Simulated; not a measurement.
# O3CoZn, HSE06: a self-consistent calculation at fixed positions

Program: an electronic-structure code (development build), plane waves with its own PAW datasets. The cell is a known structure type with other elements put in, at an estimated volume. It was generated, and needn't be a real material.

## Input

Lengths are in Å, energies in eV and positions fractional. Keys for the starting density, mixing and convergence are left out.

```yaml
crystal:
  lattice:
    - [3.49043396, 0.0, 0.0]
    - [0.0, 3.49043396, 0.0]
    - [0.0, 0.0, 3.49043396]
  atoms:
    - { symbol: O, position: [0.0, 0.0, 0.5] }
    - { symbol: O, position: [0.5, 0.0, 0.0] }
    - { symbol: O, position: [0.0, 0.5, 0.0] }
    - { symbol: Co, position: [0.5, 0.5, 0.5], spin: 3.0 }
    - { symbol: Zn, position: [0.0, 0.0, 0.0] }
kpoints:
  mp_grid: { grid: [3, 3, 3], shift: [0, 0, 0] }
magnetization:
  spin_polarized: true
scf:
  occupations: { method: fermi_dirac }
hamiltonian:
  pseudopotentials: { kind: paw }
  xc: hse06
basis:
  ecutwfc: 420
```

## Result

The hybrid ran on the mesh above. Its free energy and density were then corrected to a 5×5×5 mesh, by adding the change that a PBE run showed between the two meshes.

- Free energy: -10135.8758 eV per cell, -2027.1752 eV per atom (its zero depends on the PAW datasets)
- Valence electrons: 47
- k-points at the start of the run: 4
- Spin: collinear
- Total spin moment of the cell: about 2.9 μB

Electrons near each atom are the smooth valence density's integral over a sphere (radii in Å: O 0.95, Co 1.39, Zn 1.40). The spheres may overlap, only waves up to 11 Å⁻¹ are summed, and the values aren't ionic charges. The spin moments are the program's own, from other spheres that don't overlap.

| Atom | Electrons | Spin moment, μB |
|---|---|---|
| O 1 | 5.84 | 0.07 |
| O 2 | 5.84 | 0.07 |
| O 3 | 5.84 | 0.07 |
| Co 4 | 15.57 | 2.77 |
| Zn 5 | 14.93 | 0.01 |

Long-wave Fourier components of the smooth valence density, as its integral over the cell times exp(-iG·r), in electrons:

| h k l | d, Å | Re | Im |
|---|---|---|---|
| 0 0 1 | 3.490 | 0.56 | 0.00 |
| 0 1 0 | 3.490 | 0.56 | 0.00 |
| 1 0 0 | 3.490 | 0.56 | 0.00 |
| 0 1 1 | 2.468 | 14.6 | 0.00 |
| 0 1 -1 | 2.468 | 14.6 | 0.00 |
| 1 0 1 | 2.468 | 14.6 | 0.00 |
| 1 0 -1 | 2.468 | 14.6 | 0.00 |
| 1 1 0 | 2.468 | 14.6 | 0.00 |
| 1 -1 0 | 2.468 | 14.6 | 0.00 |
| 1 1 1 | 2.015 | -12.5 | 0.00 |
| 1 1 -1 | 2.015 | -12.5 | 0.00 |
| 1 -1 1 | 2.015 | -12.5 | 0.00 |
| 1 -1 -1 | 2.015 | -12.5 | 0.00 |
| 0 0 2 | 1.745 | 21.6 | 0.00 |

This state isn't known to be the ground state. A hybrid can settle in a wrong state on a partly filled d or f shell, so these values are doubtful.
